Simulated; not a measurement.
# Cs2Yb, PBE: a self-consistent calculation at fixed positions

Program: an electronic-structure code (development build), plane waves with its own PAW datasets. The cell is a known structure type with other elements put in, at an estimated volume. It was generated, and needn't be a real material.

## Input

Lengths are in Å, energies in eV and positions fractional. Keys for the starting density, mixing and convergence are left out.

```yaml
crystal:
  lattice:
    - [0.0, 4.58417784, 0.0]
    - [4.58417784, 0.0, 0.0]
    - [2.29208892, 2.29208892, -5.5728243]
  atoms:
    - { symbol: Cs, position: [0.333, 0.333, 0.334] }
    - { symbol: Cs, position: [0.667, 0.667, 0.666] }
    - { symbol: Yb, position: [0.0, 0.0, 0.0] }
kpoints:
  mp_grid: { grid: [4, 4, 3], shift: [0.5, 0.5, 0.0] }
magnetization:
  spin_polarized: false
scf:
  occupations: { method: fermi_dirac }
  lower_state_search: "off"
hamiltonian:
  pseudopotentials: { kind: paw }
  xc: pbe
basis:
  ecutwfc: 420
```

## Result

- Free energy: -25133.9343 eV per cell, -8377.9781 eV per atom (its zero depends on the PAW datasets)
- Energy extrapolated to zero smearing: -25133.8536 eV per cell
- Valence electrons: 42
- k-points at the start of the run: 16
- Spin: not polarised

Electrons near each atom are the smooth valence density's integral over a sphere (radii in Å: Cs 1.40, Yb 1.40). The spheres may overlap, only waves up to 11 Å⁻¹ are summed, and the values aren't ionic charges.

| Atom | Electrons |
|---|---|
| Cs 1 | 6.74 |
| Cs 2 | 6.74 |
| Yb 3 | 22.06 |

Long-wave Fourier components of the smooth valence density, as its integral over the cell times exp(-iG·r), in electrons:

| h k l | d, Å | Re | Im |
|---|---|---|---|
| 0 0 1 | 5.573 | 14.8 | 0.00 |
| 0 1 0 | 4.240 | 14.4 | 0.00 |
| 0 1 1 | 4.240 | 14.4 | 0.00 |
| 1 0 0 | 4.240 | 14.4 | 0.00 |
| 1 0 1 | 4.240 | 14.4 | 0.00 |
| 1 1 1 | 3.241 | 23.8 | 0.00 |
| 1 -1 0 | 3.241 | 23.8 | 0.00 |
| 0 1 2 | 2.886 | 21.5 | 0.00 |
| 0 1 -1 | 2.886 | 21.5 | 0.00 |
| 1 0 2 | 2.886 | 21.5 | 0.00 |
| 1 0 -1 | 2.886 | 21.5 | 0.00 |
| 1 1 0 | 2.802 | 13.2 | 0.00 |
| 1 1 2 | 2.802 | 13.2 | 0.00 |
| 1 -1 1 | 2.802 | 13.2 | 0.00 |

This state isn't known to be the ground state.
